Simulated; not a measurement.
# Eu4Zn3PbAs6, r2SCAN: a self-consistent calculation at fixed positions

Program: an electronic-structure code (development build), plane waves with its own PAW datasets. The cell is a crystal's, with a point defect. It was generated, and needn't be a real material.

## Input

Lengths are in Å, energies in eV and positions fractional. Keys for the starting density, mixing and convergence are left out.

```yaml
crystal:
  lattice:
    - [0.089018, 4.249714, 0.000686]
    - [8.266622, -1.957156, 0.002011]
    - [-0.943995, 2.103429, -9.557685]
  atoms:
    - { symbol: Eu, position: [0.276585, 0.84917, 0.323475] }
    - { symbol: Eu, position: [0.775788, 0.158546, 0.663435] }
    - { symbol: Eu, position: [0.356863, 0.764063, 0.942131] }
    - { symbol: Eu, position: [0.585786, 0.285837, 0.054484] }
    - { symbol: Zn, position: [0.074846, 0.753164, 0.691955] }
    - { symbol: Zn, position: [0.914946, 0.234436, 0.324438] }
    - { symbol: Pb, position: [0.374626, 0.521156, 0.670426] }
    - { symbol: Zn, position: [0.490371, 0.532403, 0.343282] }
    - { symbol: As, position: [0.050863, 0.049454, 0.861859] }
    - { symbol: As, position: [0.906223, 0.941299, 0.138995] }
    - { symbol: As, position: [0.184695, 0.54417, 0.216535] }
    - { symbol: As, position: [0.838448, 0.486963, 0.768144] }
    - { symbol: As, position: [0.347228, 0.205814, 0.448993] }
    - { symbol: As, position: [0.625352, 0.765763, 0.535567] }
kpoints:
  mp_grid: { grid: [5, 2, 2], shift: [0.0, 0.5, 0.5] }
magnetization:
  spin_polarized: false
scf:
  occupations: { method: gaussian, width: 0.0233 }
  lower_state_search: standard
hamiltonian:
  pseudopotentials: { kind: paw }
  xc: r2scan
basis:
  ecutwfc: 500
```

## Result

- Free energy: -86181.1239 eV per cell, -6155.7946 eV per atom (its zero depends on the PAW datasets)
- Energy extrapolated to zero smearing: -86181.1214 eV per cell
- Valence electrons: 208
- k-points at the start of the run: 10
- Spin: not polarised

Electrons near each atom are the smooth valence density's integral over a sphere (radii in Å: Eu 1.40, Zn 1.40, Pb 1.40, As 1.40). The spheres may overlap, only waves up to 11 Å⁻¹ are summed, and the values aren't ionic charges.

| Atom | Electrons |
|---|---|
| Eu 1 | 14.83 |
| Eu 2 | 14.77 |
| Eu 3 | 14.73 |
| Eu 4 | 14.64 |
| Zn 5 | 11.46 |
| Zn 6 | 11.20 |
| Pb 7 | 12.62 |
| Zn 8 | 11.64 |
| As 9 | 14.05 |
| As 10 | 14.08 |
| As 11 | 14.53 |
| As 12 | 14.68 |
| As 13 | 14.21 |
| As 14 | 14.27 |

Long-wave Fourier components of the smooth valence density, as its integral over the cell times exp(-iG·r), in electrons:

| h k l | d, Å | Re | Im |
|---|---|---|---|
| 0 0 1 | 9.558 | -11.9 | 0.79 |
| 0 1 0 | 8.262 | -2.64 | 7.92 |
| 0 1 -1 | 6.596 | 12.4 | 3.60 |
| 0 1 1 | 5.954 | 4.97 | -2.07 |
| 0 0 2 | 4.779 | -24.3 | 1.01 |
| 0 1 -2 | 4.335 | 19.5 | -11.4 |
| 0 2 0 | 4.131 | -13.8 | -7.38 |
| 1 0 0 | 4.082 | -0.25 | -9.51 |
| 1 0 1 | 4.038 | -3.95 | 10.7 |
| 1 -1 1 | 4.005 | -0.43 | -13.3 |
| 1 -1 0 | 3.964 | -2.36 | 10.2 |
| 0 1 2 | 3.963 | 24.2 | 0.85 |
| 0 2 -1 | 3.943 | -0.35 | 12.8 |
| 0 2 1 | 3.657 | 34.6 | 15.4 |

This state isn't known to be the ground state.
